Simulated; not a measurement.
# I6Tl2Pb2, r2SCAN: a self-consistent calculation at fixed positions

Program: an electronic-structure code (development build), plane waves with its own PAW datasets. The cell matches entry 7221381 of the Crystallography Open Database, at 0.982 times its volume per atom.

## Input

Lengths are in Å, energies in eV and positions fractional. Keys for the starting density, mixing and convergence are left out.

```yaml
crystal:
  lattice:
    - [4.597708, 0.0, 0.0]
    - [2.298854, -7.398582, 0.0]
    - [0.0, 0.0, -11.787032]
  atoms:
    - { symbol: I, position: [0.9224, 0.1552, 0.75] }
    - { symbol: I, position: [0.0776, 0.8448, 0.25] }
    - { symbol: Tl, position: [0.2489, 0.5022, 0.75] }
    - { symbol: Tl, position: [0.7511, 0.4978, 0.25] }
    - { symbol: I, position: [0.6436, 0.7128, 0.9435] }
    - { symbol: I, position: [0.3564, 0.2872, 0.4435] }
    - { symbol: I, position: [0.3564, 0.2872, 0.0565] }
    - { symbol: I, position: [0.6436, 0.7128, 0.5565] }
    - { symbol: Pb, position: [0.0, 0.0, 0.0] }
    - { symbol: Pb, position: [0.0, 0.0, 0.5] }
kpoints:
  mp_grid: { grid: [4, 3, 2], shift: [0.0, 0.0, 0.5] }
magnetization:
  spin_polarized: false
scf:
  occupations: { method: fermi_dirac }
  lower_state_search: "off"
hamiltonian:
  pseudopotentials: { kind: paw }
  xc: r2scan
basis:
  ecutwfc: 500
```

## Result

- Free energy: -91934.6263 eV per cell, -9193.4626 eV per atom (its zero depends on the PAW datasets)
- Energy extrapolated to zero smearing: -91934.6263 eV per cell
- Valence electrons: 156
- k-points at the start of the run: 7
- Spin: not polarised

Electrons near each atom are the smooth valence density's integral over a sphere (radii in Å: I 1.40, Tl 1.40, Pb 1.40). The spheres may overlap, only waves up to 11 Å⁻¹ are summed, and the values aren't ionic charges.

| Atom | Electrons |
|---|---|
| I 1 | 15.11 |
| I 2 | 15.11 |
| Tl 3 | 11.13 |
| Tl 4 | 11.13 |
| I 5 | 15.10 |
| I 6 | 15.10 |
| I 7 | 15.10 |
| I 8 | 15.10 |
| Pb 9 | 11.82 |
| Pb 10 | 11.82 |

Long-wave Fourier components of the smooth valence density, as its integral over the cell times exp(-iG·r), in electrons:

| h k l | d, Å | Re | Im |
|---|---|---|---|
| 0 1 0 | 7.399 | 4.69 | 0.00 |
| 0 1 1 | 6.266 | 4.20 | 0.00 |
| 0 1 -1 | 6.266 | -4.20 | 0.00 |
| 0 0 2 | 5.894 | 16.6 | 0.00 |
| 0 1 2 | 4.610 | 15.1 | 0.00 |
| 0 1 -2 | 4.610 | 15.1 | 0.00 |
| 1 0 0 | 4.391 | 10.6 | 0.00 |
| 1 1 0 | 4.391 | 10.6 | 0.00 |
| 1 0 1 | 4.114 | -7.71 | 0.00 |
| 1 0 -1 | 4.114 | 7.71 | 0.00 |
| 1 1 1 | 4.114 | 7.71 | 0.00 |
| 1 1 -1 | 4.114 | -7.71 | 0.00 |
| 0 2 0 | 3.699 | -16.7 | 0.00 |
| 0 2 1 | 3.530 | 28.9 | 0.00 |

This state isn't known to be the ground state.
